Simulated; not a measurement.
# CoO2Cl, PBEsol: a self-consistent calculation at fixed positions

Program: an electronic-structure code (development build), plane waves with its own PAW datasets. The cell is a known structure type with other elements put in, at an estimated volume. It was generated, and needn't be a real material.

## Input

Lengths are in Å, energies in eV and positions fractional. Keys for the starting density, mixing and convergence are left out.

```yaml
crystal:
  lattice:
    - [3.38974397, 0.0, 0.0]
    - [-1.69487249, 2.93560704, 0.0]
    - [-1.69487249, 0.97853162, 5.21163372]
  atoms:
    - { symbol: Co, position: [0.0, 0.0, 0.0] }
    - { symbol: O, position: [0.4051, 0.5949, 0.2153] }
    - { symbol: O, position: [0.5949, 0.4051, 0.7847] }
    - { symbol: Cl, position: [0.5, 0.5, 0.5] }
kpoints:
  mp_grid: { grid: [6, 6, 4], shift: [0.0, 0.0, 0.0] }
magnetization:
  spin_polarized: false
scf:
  occupations: { method: tetrahedron }
  lower_state_search: "off"
hamiltonian:
  pseudopotentials: { kind: paw }
  xc: pbesol
basis:
  ecutwfc: 420
```

## Result

- Free energy: -7267.4835 eV per cell, -1816.8709 eV per atom (its zero depends on the PAW datasets)
- Valence electrons: 36
- k-points at the start of the run: 47
- Spin: not polarised

Electrons near each atom are the smooth valence density's integral over a sphere (radii in Å: Co 1.39, O 0.95, Cl 1.28). The spheres may overlap, only waves up to 11 Å⁻¹ are summed, and the values aren't ionic charges.

| Atom | Electrons |
|---|---|
| Co 1 | 16.12 |
| O 2 | 5.86 |
| O 3 | 5.86 |
| Cl 4 | 8.29 |

Long-wave Fourier components of the smooth valence density, as its integral over the cell times exp(-iG·r), in electrons:

| h k l | d, Å | Re | Im |
|---|---|---|---|
| 0 0 1 | 5.212 | 12.0 | 0.00 |
| 0 1 0 | 2.885 | 2.13 | 0.00 |
| 1 -1 -1 | 2.885 | 2.13 | 0.00 |
| 1 0 0 | 2.885 | 2.13 | 0.00 |
| 0 1 1 | 2.748 | 17.9 | 0.00 |
| 1 0 -1 | 2.748 | 17.9 | 0.00 |
| 1 -1 0 | 2.748 | 17.9 | 0.00 |
| 0 0 2 | 2.606 | 7.41 | 0.00 |
| 0 1 -1 | 2.347 | 7.81 | 0.00 |
| 1 -1 -2 | 2.347 | 7.81 | 0.00 |
| 1 0 1 | 2.347 | 7.81 | 0.00 |
| 0 1 2 | 2.140 | 14.8 | 0.00 |
| 1 0 -2 | 2.140 | 14.8 | 0.00 |
| 1 -1 1 | 2.140 | 14.8 | 0.00 |

This state isn't known to be the ground state.
